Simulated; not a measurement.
# ThH2, HSE06 with spin-orbit coupling: a self-consistent calculation at fixed positions

Program: an electronic-structure code (development build), plane waves with its own PAW datasets. The cell is strained, with displaced atoms. It was generated, and needn't be a real material.

## Input

Lengths are in Å, energies in eV and positions fractional. Keys for the starting density, mixing and convergence are left out.

```yaml
crystal:
  lattice:
    - [-2.012666, 2.03361, 2.477457]
    - [2.020224, -2.042156, 2.490585]
    - [2.02467, 2.05416, -2.484424]
  atoms:
    - { symbol: Th, position: [0.990186, 0.001902, 0.991603] }
    - { symbol: H, position: [0.722491, 0.213236, 0.485434] }
    - { symbol: H, position: [0.25218, 0.764469, 0.515577] }
kpoints:
  mp_grid: { grid: [3, 4, 4], shift: [0, 0, 0] }
magnetization:
  noncollinear: true
  spin_orbit: true
scf:
  occupations: { method: fermi_dirac }
hamiltonian:
  pseudopotentials: { kind: paw_fr }
  xc: hse06
basis:
  ecutwfc: 420
```

## Result

The hybrid ran on the mesh above. Its free energy and density were then corrected to a 6×6×6 mesh, by adding the change that a PBE run showed between the two meshes.

- Free energy: -13301.6574 eV per cell, -4433.8858 eV per atom (its zero depends on the PAW datasets)
- Valence electrons: 14
- k-points at the start of the run: 26
- Spin: spinor wavefunctions, with every site's spin moment under 0.01 μB

Electrons near each atom are the smooth valence density's integral over a sphere (radii in Å: Th 1.40, H 0.66). The spheres may overlap, only waves up to 11 Å⁻¹ are summed, and the values aren't ionic charges.

| Atom | Electrons |
|---|---|
| Th 1 | 8.47 |
| H 2 | 0.69 |
| H 3 | 0.69 |

Long-wave Fourier components of the smooth valence density, as its integral over the cell times exp(-iG·r), in electrons:

| h k l | d, Å | Re | Im |
|---|---|---|---|
| 0 1 -1 | 3.162 | 3.98 | -0.27 |
| 1 0 0 | 3.151 | 3.91 | 0.24 |
| 0 1 0 | 3.141 | 4.29 | -0.03 |
| 1 0 -1 | 3.132 | 4.01 | 0.04 |
| 0 0 1 | 2.884 | 2.10 | 0.19 |
| 1 -1 0 | 2.867 | 2.05 | 0.24 |
| 1 1 -1 | 2.484 | 1.24 | -0.20 |
| 1 -1 1 | 2.044 | 2.13 | 0.14 |
| 1 -1 -1 | 2.022 | 2.05 | 0.04 |
| 1 1 -2 | 1.882 | 1.62 | 0.10 |
| 1 1 0 | 1.882 | 1.59 | 0.16 |
| 0 2 -1 | 1.882 | 1.60 | 0.06 |
| 2 0 -1 | 1.873 | 1.59 | 0.19 |
| 0 1 -2 | 1.717 | 0.30 | -0.04 |

This state isn't known to be the ground state.
